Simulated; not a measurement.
# PClBa2, RPBE: a self-consistent calculation at fixed positions

Program: an electronic-structure code (development build), plane waves with its own PAW datasets. The cell is strained, with displaced atoms. It was generated, and needn't be a real material.

## Input

Lengths are in Å, energies in eV and positions fractional. Keys for the starting density, mixing and convergence are left out.

```yaml
crystal:
  lattice:
    - [2.3467, 4.058835, 0.020601]
    - [-2.393754, 4.086001, -0.019335]
    - [-2.312789, 1.372248, 7.691132]
  atoms:
    - { symbol: P, position: [0.468401, 0.038938, 0.478804] }
    - { symbol: Cl, position: [0.995594, 0.032067, 0.982654] }
    - { symbol: Ba, position: [0.136507, 0.559271, 0.706781] }
    - { symbol: Ba, position: [0.763171, 0.433549, 0.297553] }
kpoints:
  mp_grid: { grid: [5, 5, 3], shift: [0.5, 0.0, 0.5] }
magnetization:
  spin_polarized: false
scf:
  occupations: { method: fermi_dirac }
  lower_state_search: "off"
hamiltonian:
  pseudopotentials: { kind: paw }
  xc: rpbe
basis:
  ecutwfc: 420
```

## Result

- Free energy: -13767.1272 eV per cell, -3441.7818 eV per atom (its zero depends on the PAW datasets)
- Energy extrapolated to zero smearing: -13767.1271 eV per cell
- Valence electrons: 32
- k-points at the start of the run: 38
- Spin: not polarised

Electrons near each atom are the smooth valence density's integral over a sphere (radii in Å: P 1.39, Cl 1.28, Ba 1.40). The spheres may overlap, only waves up to 11 Å⁻¹ are summed, and the values aren't ionic charges.

| Atom | Electrons |
|---|---|
| P 1 | 4.52 |
| Cl 2 | 6.22 |
| Ba 3 | 7.37 |
| Ba 4 | 7.41 |

Long-wave Fourier components of the smooth valence density, as its integral over the cell times exp(-iG·r), in electrons:

| h k l | d, Å | Re | Im |
|---|---|---|---|
| 0 0 1 | 7.710 | -2.86 | 0.12 |
| 0 1 1 | 4.043 | 0.62 | -0.10 |
| 1 0 0 | 4.024 | 5.67 | 0.77 |
| 1 1 0 | 4.010 | 1.66 | -0.70 |
| 0 1 0 | 3.897 | -1.71 | -1.91 |
| 0 0 2 | 3.855 | -0.96 | 2.04 |
| 1 1 1 | 3.842 | -1.38 | -3.10 |
| 1 0 -1 | 3.827 | -1.68 | -3.38 |
| 1 0 1 | 3.355 | 12.5 | 3.23 |
| 0 1 2 | 3.331 | 14.6 | 0.06 |
| 1 1 -1 | 3.329 | 13.7 | 1.09 |
| 0 1 -1 | 3.098 | 6.30 | -0.31 |
| 1 1 2 | 3.057 | 5.48 | 0.93 |
| 1 0 -2 | 3.036 | 2.79 | -0.19 |

This state isn't known to be the ground state.
